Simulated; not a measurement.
# TeK2Cl6, a composed functional: a self-consistent calculation at fixed positions

Program: an electronic-structure code (development build), plane waves with its own PAW datasets. The cell is strained, with displaced atoms. It was generated, and needn't be a real material.

## Input

Lengths are in Å, energies in eV and positions fractional. Keys for the starting density, mixing and convergence are left out.

```yaml
crystal:
  lattice:
    - [-0.126227, 6.996125, -0.003987]
    - [7.02307, -0.126227, -0.060904]
    - [3.491488, 3.437769, -5.343688]
  atoms:
    - { symbol: Te, position: [0.008244, 0.033417, 0.000639] }
    - { symbol: K, position: [0.224551, 0.754891, 0.480312] }
    - { symbol: K, position: [0.784899, 0.27837, 0.488566] }
    - { symbol: Cl, position: [0.241653, 0.251617, 0.520905] }
    - { symbol: Cl, position: [0.776274, 0.764497, 0.495118] }
    - { symbol: Cl, position: [0.253713, 0.234458, 0.027456] }
    - { symbol: Cl, position: [0.234992, 0.748484, 0.030603] }
    - { symbol: Cl, position: [0.759981, 0.763776, 0.975945] }
    - { symbol: Cl, position: [0.734118, 0.261664, 0.994256] }
kpoints:
  mp_grid: { grid: [2, 2, 2], shift: [0, 0, 0] }
magnetization:
  spin_polarized: false
scf:
  occupations: { method: fermi_dirac }
hamiltonian:
  pseudopotentials: { kind: paw }
  xc:
    exchange: pbe
    correlation: pbe
    exx: { coeff: 0.189, omega: 0.2 }
basis:
  ecutwfc: 420
```

## Result

The hybrid ran on the mesh above. Its free energy and density were then corrected to a 3×3×4 mesh, by adding the change that a PBE run showed between the two meshes.

- Free energy: -16550.7173 eV per cell, -1838.9686 eV per atom (its zero depends on the PAW datasets)
- Valence electrons: 76
- k-points at the start of the run: 8
- Spin: not polarised

Electrons near each atom are the smooth valence density's integral over a sphere (radii in Å: Te 1.40, K 1.40, Cl 1.28). The spheres may overlap, only waves up to 11 Å⁻¹ are summed, and the values aren't ionic charges.

| Atom | Electrons |
|---|---|
| Te 1 | 13.86 |
| K 2 | 7.79 |
| K 3 | 7.78 |
| Cl 4 | 6.20 |
| Cl 5 | 6.20 |
| Cl 6 | 6.28 |
| Cl 7 | 6.20 |
| Cl 8 | 6.20 |
| Cl 9 | 6.20 |

Long-wave Fourier components of the smooth valence density, as its integral over the cell times exp(-iG·r), in electrons:

| h k l | d, Å | Re | Im |
|---|---|---|---|
| 0 1 1 | 5.902 | 15.0 | -2.82 |
| 1 0 1 | 5.845 | 6.70 | -0.77 |
| 1 0 0 | 5.836 | 17.5 | -0.71 |
| 0 1 0 | 5.811 | 13.0 | -2.42 |
| 0 0 1 | 5.311 | 9.89 | -1.87 |
| 1 -1 0 | 5.045 | 9.75 | -1.09 |
| 1 1 1 | 4.867 | 9.56 | -4.11 |
| 1 -1 -1 | 3.678 | 13.5 | -1.11 |
| 1 -1 1 | 3.638 | 12.7 | 3.20 |
| 1 1 2 | 3.611 | 12.4 | -0.59 |
| 1 1 0 | 3.566 | 12.6 | -2.38 |
| 0 2 1 | 3.510 | 12.0 | -5.60 |
| 2 0 1 | 3.496 | 12.1 | -2.23 |
| 0 1 2 | 3.183 | 6.80 | -2.29 |

This state isn't known to be the ground state.
